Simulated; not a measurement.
# InLu3NMnSnIr, PBE: a self-consistent calculation at fixed positions

Program: an electronic-structure code (development build), plane waves with its own PAW datasets. The cell is a stack of two films. It was generated, and needn't be a real material.

## Input

Lengths are in Å, energies in eV and positions fractional. Keys for the starting density, mixing and convergence are left out.

```yaml
crystal:
  lattice:
    - [4.436854, -0.031634, -0.030036]
    - [-0.031634, 4.517332, -0.038467]
    - [-0.058758, -0.075249, 8.867801]
  atoms:
    - { symbol: In, position: [0.852333, 0.706919, 0.1461] }
    - { symbol: Lu, position: [0.344623, 0.697796, 0.407258] }
    - { symbol: Lu, position: [0.359871, 0.178646, 0.137336] }
    - { symbol: Lu, position: [0.822253, 0.240563, 0.439007] }
    - { symbol: "N", position: [0.317916, 0.185295, 0.407367] }
    - { symbol: Mn, position: [0.30479, 0.631905, 0.870319] }
    - { symbol: Sn, position: [0.284788, 0.12522, 0.706996] }
    - { symbol: Ir, position: [0.807008, 0.175278, 0.837031] }
kpoints:
  mp_grid: { grid: [4, 4, 2], shift: [0.5, 0.5, 0.0] }
magnetization:
  spin_polarized: false
scf:
  occupations: { method: fermi_dirac, width: 0.1016 }
  lower_state_search: "off"
hamiltonian:
  pseudopotentials: { kind: paw }
  xc: pbe
basis:
  ecutwfc: 420
```

## Result

- Free energy: -72036.6980 eV per cell, -9004.5872 eV per atom (its zero depends on the PAW datasets)
- Energy extrapolated to zero smearing: -72036.5046 eV per cell
- Valence electrons: 139
- k-points at the start of the run: 16
- Spin: not polarised

Electrons near each atom are the smooth valence density's integral over a sphere (radii in Å: In 1.40, Lu 1.40, N 1.02, Mn 1.40, Sn 1.40, Ir 1.40). The spheres may overlap, only waves up to 11 Å⁻¹ are summed, and the values aren't ionic charges.

| Atom | Electrons |
|---|---|
| In 1 | 11.53 |
| Lu 2 | 23.09 |
| Lu 3 | 22.84 |
| Lu 4 | 23.05 |
| N 5 | 4.95 |
| Mn 6 | 14.05 |
| Sn 7 | 12.54 |
| Ir 8 | 15.80 |

Long-wave Fourier components of the smooth valence density, as its integral over the cell times exp(-iG·r), in electrons:

| h k l | d, Å | Re | Im |
|---|---|---|---|
| 0 0 1 | 8.866 | -8.32 | -15.5 |
| 0 1 0 | 4.516 | 7.60 | -24.1 |
| 1 0 0 | 4.436 | -13.2 | -19.9 |
| 0 0 2 | 4.433 | 2.70 | 26.0 |
| 0 1 -1 | 4.053 | -2.08 | -1.55 |
| 0 1 1 | 3.997 | 6.72 | 5.26 |
| 1 0 -1 | 3.989 | 0.31 | -11.7 |
| 1 0 1 | 3.946 | -4.51 | 3.44 |
| 0 1 -2 | 3.191 | 2.64 | 17.0 |
| 1 -1 0 | 3.188 | -18.9 | 7.81 |
| 1 0 -2 | 3.157 | 6.46 | 5.93 |
| 1 1 0 | 3.143 | 18.2 | -3.50 |
| 0 1 2 | 3.137 | -19.4 | -12.8 |
| 1 0 2 | 3.115 | -3.00 | 9.87 |

This state isn't known to be the ground state.
